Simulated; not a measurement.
# Te4Cu2Cr2, PBE: a self-consistent calculation at fixed positions

Program: an electronic-structure code (development build), plane waves with its own PAW datasets. The cell is a known structure type with other elements put in, then strained and with its atoms displaced. It was generated, and needn't be a real material.

## Input

Lengths are in Å, energies in eV and positions fractional. Keys for the starting density, mixing and convergence are left out.

```yaml
crystal:
  lattice:
    - [-8.3e-05, 5.898762, 0.069722]
    - [5.967178, -8.3e-05, -0.017998]
    - [3.001323, 2.880481, -6.031197]
  atoms:
    - { symbol: Te, position: [0.390711, 0.355762, 0.733375] }
    - { symbol: Te, position: [0.604757, 0.103649, 0.255312] }
    - { symbol: Te, position: [0.873114, 0.885773, 0.764526] }
    - { symbol: Te, position: [0.086606, 0.621789, 0.271622] }
    - { symbol: Cu, position: [0.989375, 0.963069, 0.985744] }
    - { symbol: Cu, position: [0.71069, 0.228739, 0.509399] }
    - { symbol: Cr, position: [0.506278, 0.497573, 0.007706] }
    - { symbol: Cr, position: [0.24674, 0.707328, 0.532843] }
kpoints:
  mp_grid: { grid: [4, 4, 3], shift: [0.0, 0.0, 0.0] }
magnetization:
  spin_polarized: false
scf:
  occupations: { method: fermi_dirac }
  lower_state_search: "off"
hamiltonian:
  pseudopotentials: { kind: paw }
  xc: pbe
basis:
  ecutwfc: 420
```

## Result

- Free energy: -47922.0150 eV per cell, -5990.2519 eV per atom (its zero depends on the PAW datasets)
- Energy extrapolated to zero smearing: -47921.7889 eV per cell
- Valence electrons: 130
- k-points at the start of the run: 26
- Spin: not polarised

Electrons near each atom are the smooth valence density's integral over a sphere (radii in Å: Te 1.40, Cu 1.40, Cr 1.40). The spheres may overlap, only waves up to 11 Å⁻¹ are summed, and the values aren't ionic charges.

| Atom | Electrons |
|---|---|
| Te 1 | 14.31 |
| Te 2 | 14.22 |
| Te 3 | 14.37 |
| Te 4 | 14.19 |
| Cu 5 | 18.80 |
| Cu 6 | 18.68 |
| Cr 7 | 13.08 |
| Cr 8 | 13.28 |

Long-wave Fourier components of the smooth valence density, as its integral over the cell times exp(-iG·r), in electrons:

| h k l | d, Å | Re | Im |
|---|---|---|---|
| 0 0 1 | 6.056 | -2.31 | 4.55 |
| 0 1 1 | 5.365 | 9.23 | 12.7 |
| 1 0 0 | 5.351 | 1.06 | 8.61 |
| 0 1 0 | 5.340 | 6.61 | -2.24 |
| 1 0 1 | 5.255 | 11.4 | -0.67 |
| 1 1 1 | 4.195 | -0.59 | 3.72 |
| 1 -1 0 | 4.194 | 0.16 | -6.60 |
| 1 -1 -1 | 3.482 | 53.0 | -42.6 |
| 1 1 0 | 3.468 | 43.9 | 54.3 |
| 1 1 2 | 3.429 | 50.4 | -32.4 |
| 1 -1 1 | 3.415 | 50.5 | 35.7 |
| 1 0 -1 | 3.368 | 8.05 | -1.98 |
| 0 1 2 | 3.353 | -1.18 | 3.52 |
| 0 1 -1 | 3.335 | 6.74 | 7.71 |

This state isn't known to be the ground state.
